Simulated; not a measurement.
# Sc4Ir4B4, r2SCAN: a self-consistent calculation at fixed positions

Program: an electronic-structure code (development build), plane waves with its own PAW datasets. The cell is a known structure type with other elements put in, then strained and with its atoms displaced. It was generated, and needn't be a real material.

## Input

Lengths are in Å, energies in eV and positions fractional. Keys for the starting density, mixing and convergence are left out.

```yaml
crystal:
  lattice:
    - [-0.047046, 4.961761, 3.436004]
    - [0.103576, -4.906597, 3.353438]
    - [5.568245, -0.113687, -3.346352]
  atoms:
    - { symbol: Sc, position: [0.489662, 0.491464, 0.016112] }
    - { symbol: Sc, position: [0.994646, 0.486534, 0.502741] }
    - { symbol: Sc, position: [0.981842, 0.492241, 0.992437] }
    - { symbol: Sc, position: [0.004204, 0.999225, 0.502356] }
    - { symbol: Ir, position: [0.494831, 0.228616, 0.510193] }
    - { symbol: Ir, position: [0.224033, 0.957588, 0.963951] }
    - { symbol: Ir, position: [0.496672, 0.750239, 0.473333] }
    - { symbol: Ir, position: [0.756162, 0.995257, 0.004418] }
    - { symbol: B, position: [0.195446, 0.313052, 0.250803] }
    - { symbol: B, position: [0.547566, 0.953025, 0.272664] }
    - { symbol: B, position: [0.814638, 0.72127, 0.750682] }
    - { symbol: B, position: [0.435073, 0.057252, 0.741679] }
kpoints:
  mp_grid: { grid: [4, 4, 3], shift: [0.0, 0.5, 0.5] }
magnetization:
  spin_polarized: false
scf:
  occupations: { method: fermi_dirac, width: 0.0313 }
  lower_state_search: "off"
hamiltonian:
  pseudopotentials: { kind: paw }
  xc: r2scan
basis:
  ecutwfc: 500
```

## Result

- Free energy: -56988.7391 eV per cell, -4749.0616 eV per atom (its zero depends on the PAW datasets)
- Energy extrapolated to zero smearing: -56988.7281 eV per cell
- Valence electrons: 124
- k-points at the start of the run: 24
- Spin: not polarised

Electrons near each atom are the smooth valence density's integral over a sphere (radii in Å: Sc 1.40, Ir 1.40, B 1.15). The spheres may overlap, only waves up to 11 Å⁻¹ are summed, and the values aren't ionic charges.

| Atom | Electrons |
|---|---|
| Sc 1 | 9.51 |
| Sc 2 | 9.53 |
| Sc 3 | 9.59 |
| Sc 4 | 9.63 |
| Ir 5 | 16.15 |
| Ir 6 | 16.10 |
| Ir 7 | 16.19 |
| Ir 8 | 15.98 |
| B 9 | 2.70 |
| B 10 | 3.03 |
| B 11 | 2.90 |
| B 12 | 2.91 |

Long-wave Fourier components of the smooth valence density, as its integral over the cell times exp(-iG·r), in electrons:

| h k l | d, Å | Re | Im |
|---|---|---|---|
| 0 0 1 | 5.594 | -0.65 | 1.19 |
| 1 0 -1 | 5.040 | 12.6 | -2.12 |
| 0 1 0 | 5.034 | 14.9 | 2.64 |
| 1 0 0 | 5.027 | -10.2 | -0.36 |
| 1 -1 0 | 4.932 | -2.11 | -0.21 |
| 0 1 -1 | 4.909 | 7.68 | 0.17 |
| 1 -1 -1 | 3.757 | -9.06 | 0.91 |
| 1 -1 1 | 3.644 | 11.4 | -1.31 |
| 1 1 -1 | 3.394 | 6.60 | 2.09 |
| 0 1 1 | 3.141 | 5.49 | 5.56 |
| 1 0 -2 | 3.115 | -8.28 | 1.32 |
| 1 0 1 | 3.106 | 10.8 | 3.93 |
| 0 1 -2 | 3.051 | 12.1 | -3.37 |
| 1 1 0 | 2.924 | -2.47 | -0.05 |

This state isn't known to be the ground state.
